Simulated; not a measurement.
# Ca2Te2C2O5, a composed functional: a self-consistent calculation at fixed positions

Program: an electronic-structure code (development build), plane waves with its own PAW datasets. The cell is a crystal's, with a point defect. It was generated, and needn't be a real material.

## Input

Lengths are in Å, energies in eV and positions fractional. Keys for the starting density, mixing and convergence are left out.

```yaml
crystal:
  lattice:
    - [5.169675, 0.00317, 0.006716]
    - [-2.582092, 4.46811, -0.003542]
    - [0.016243, -0.000513, 12.494143]
  atoms:
    - { symbol: Ca, position: [0.350707, 0.701181, 0.312606] }
    - { symbol: Ca, position: [0.65146, 0.334771, 0.810467] }
    - { symbol: Te, position: [0.330475, 0.662875, 0.001128] }
    - { symbol: Te, position: [0.662679, 0.335484, 0.487889] }
    - { symbol: C, position: [0.986461, 0.994069, 0.410266] }
    - { symbol: C, position: [0.991068, 0.988682, 0.924118] }
    - { symbol: O, position: [0.147901, 0.871211, 0.414327] }
    - { symbol: O, position: [0.257629, 0.124495, 0.920783] }
    - { symbol: O, position: [0.137719, 0.276019, 0.416663] }
    - { symbol: O, position: [0.839297, 0.126503, 0.92568] }
    - { symbol: O, position: [0.724591, 0.862914, 0.424973] }
kpoints:
  mp_grid: { grid: [4, 4, 2], shift: [0.5, 0.5, 0.0] }
magnetization:
  spin_polarized: false
scf:
  occupations: { method: methfessel_paxton, width: 0.0205 }
  lower_state_search: "off"
hamiltonian:
  pseudopotentials: { kind: paw }
  xc: { exchange: { pbe: 0.51, rpw86: 0.49 }, correlation: lda }
total_charge: -1
basis:
  ecutwfc: 420
```

## Result

- Free energy: -21222.9808 eV per cell, -1929.3619 eV per atom (its zero depends on the PAW datasets)
- Energy extrapolated to zero smearing: -21222.9804 eV per cell
- Valence electrons: 91
- k-points at the start of the run: 16
- Spin: not polarised

Electrons near each atom are the smooth valence density's integral over a sphere (radii in Å: Ca 1.40, Te 1.40, C 1.06, O 0.95). The spheres may overlap, only waves up to 11 Å⁻¹ are summed, and the values aren't ionic charges.

| Atom | Electrons |
|---|---|
| Ca 1 | 8.61 |
| Ca 2 | 8.40 |
| Te 3 | 14.04 |
| Te 4 | 14.00 |
| C 5 | 6.57 |
| C 6 | 5.46 |
| O 7 | 6.04 |
| O 8 | 6.09 |
| O 9 | 6.02 |
| O 10 | 5.93 |
| O 11 | 6.17 |

Long-wave Fourier components of the smooth valence density, as its integral over the cell times exp(-iG·r), in electrons:

| h k l | d, Å | Re | Im |
|---|---|---|---|
| 0 0 1 | 12.494 | -4.82 | -4.71 |
| 0 0 2 | 6.247 | 35.1 | 42.9 |
| 1 0 0 | 4.478 | -6.81 | -3.65 |
| 1 -1 0 | 4.473 | -5.06 | 3.15 |
| 0 1 0 | 4.470 | 0.69 | -3.66 |
| 1 0 1 | 4.218 | -13.1 | -15.8 |
| 1 -1 1 | 4.214 | 8.59 | 14.6 |
| 1 0 -1 | 4.212 | 9.34 | -13.1 |
| 0 1 -1 | 4.209 | -14.9 | 7.57 |
| 0 1 1 | 4.208 | 16.2 | 6.63 |
| 1 -1 -1 | 4.208 | -14.0 | 14.7 |
| 0 0 3 | 4.165 | 1.93 | -8.26 |
| 1 0 2 | 3.643 | 2.70 | 3.66 |
| 1 -1 2 | 3.641 | -0.08 | 8.74 |

This state isn't known to be the ground state.
